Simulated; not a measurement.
# F6ScRb2Tl, a composed functional: a self-consistent calculation at fixed positions

Program: an electronic-structure code (development build), plane waves with its own PAW datasets. The cell is a known structure type with other elements put in, then strained and with its atoms displaced. It was generated, and needn't be a real material.

## Input

Lengths are in Å, energies in eV and positions fractional. Keys for the starting density, mixing and convergence are left out.

```yaml
crystal:
  lattice:
    - [0.049817, 4.463, 4.30118]
    - [4.478486, 0.012323, 4.338674]
    - [4.585746, 4.607755, -0.094937]
  atoms:
    - { symbol: F, position: [0.825509, 0.232597, 0.194354] }
    - { symbol: F, position: [0.250178, 0.754221, 0.192371] }
    - { symbol: F, position: [0.211773, 0.784907, 0.782165] }
    - { symbol: F, position: [0.772955, 0.251689, 0.708316] }
    - { symbol: F, position: [0.235011, 0.234062, 0.752633] }
    - { symbol: F, position: [0.734452, 0.776637, 0.221868] }
    - { symbol: Sc, position: [0.026185, 0.993115, 0.003534] }
    - { symbol: Rb, position: [0.29787, 0.207559, 0.235714] }
    - { symbol: Rb, position: [0.76887, 0.72278, 0.77511] }
    - { symbol: Tl, position: [0.493087, 0.510734, 0.515145] }
kpoints:
  mp_grid: { grid: [4, 4, 4], shift: [0.5, 0.5, 0.0] }
magnetization:
  spin_polarized: false
scf:
  occupations: { method: cold, width: 0.2967 }
  lower_state_search: "off"
hamiltonian:
  pseudopotentials: { kind: paw }
  xc: { exchange: { pbe: 0.65, b88: 0.35 }, correlation: lyp }
basis:
  ecutwfc: 420
```

## Result

- Free energy: -24997.3402 eV per cell, -2499.7340 eV per atom (its zero depends on the PAW datasets)
- Energy extrapolated to zero smearing: -24997.3402 eV per cell
- Valence electrons: 84
- k-points at the start of the run: 32
- Spin: not polarised

Electrons near each atom are the smooth valence density's integral over a sphere (radii in Å: F 0.96, Sc 1.40, Rb 1.40, Tl 1.40). The spheres may overlap, only waves up to 11 Å⁻¹ are summed, and the values aren't ionic charges.

| Atom | Electrons |
|---|---|
| F 1 | 6.72 |
| F 2 | 6.74 |
| F 3 | 6.74 |
| F 4 | 6.70 |
| F 5 | 6.73 |
| F 6 | 6.72 |
| Sc 7 | 10.34 |
| Rb 8 | 7.45 |
| Rb 9 | 7.44 |
| Tl 10 | 11.40 |

Long-wave Fourier components of the smooth valence density, as its integral over the cell times exp(-iG·r), in electrons:

| h k l | d, Å | Re | Im |
|---|---|---|---|
| 0 0 1 | 5.290 | 5.48 | 1.32 |
| 1 1 1 | 5.140 | 0.24 | 0.32 |
| 0 1 0 | 5.126 | 2.98 | 1.01 |
| 1 0 0 | 5.069 | 2.59 | -2.21 |
| 1 0 1 | 4.526 | 18.6 | -0.29 |
| 0 1 1 | 4.505 | 19.2 | 0.52 |
| 1 1 0 | 4.366 | 17.7 | -5.36 |
| 1 1 2 | 3.249 | 13.6 | -6.15 |
| 0 1 -1 | 3.189 | 12.1 | 6.36 |
| 1 0 -1 | 3.154 | 12.5 | -4.11 |
| 1 -1 0 | 3.139 | 11.6 | -1.41 |
| 1 2 1 | 3.116 | 11.2 | 2.42 |
| 2 1 1 | 3.097 | 10.5 | -11.1 |
| 1 0 2 | 2.771 | 0.83 | -0.47 |

This state isn't known to be the ground state.
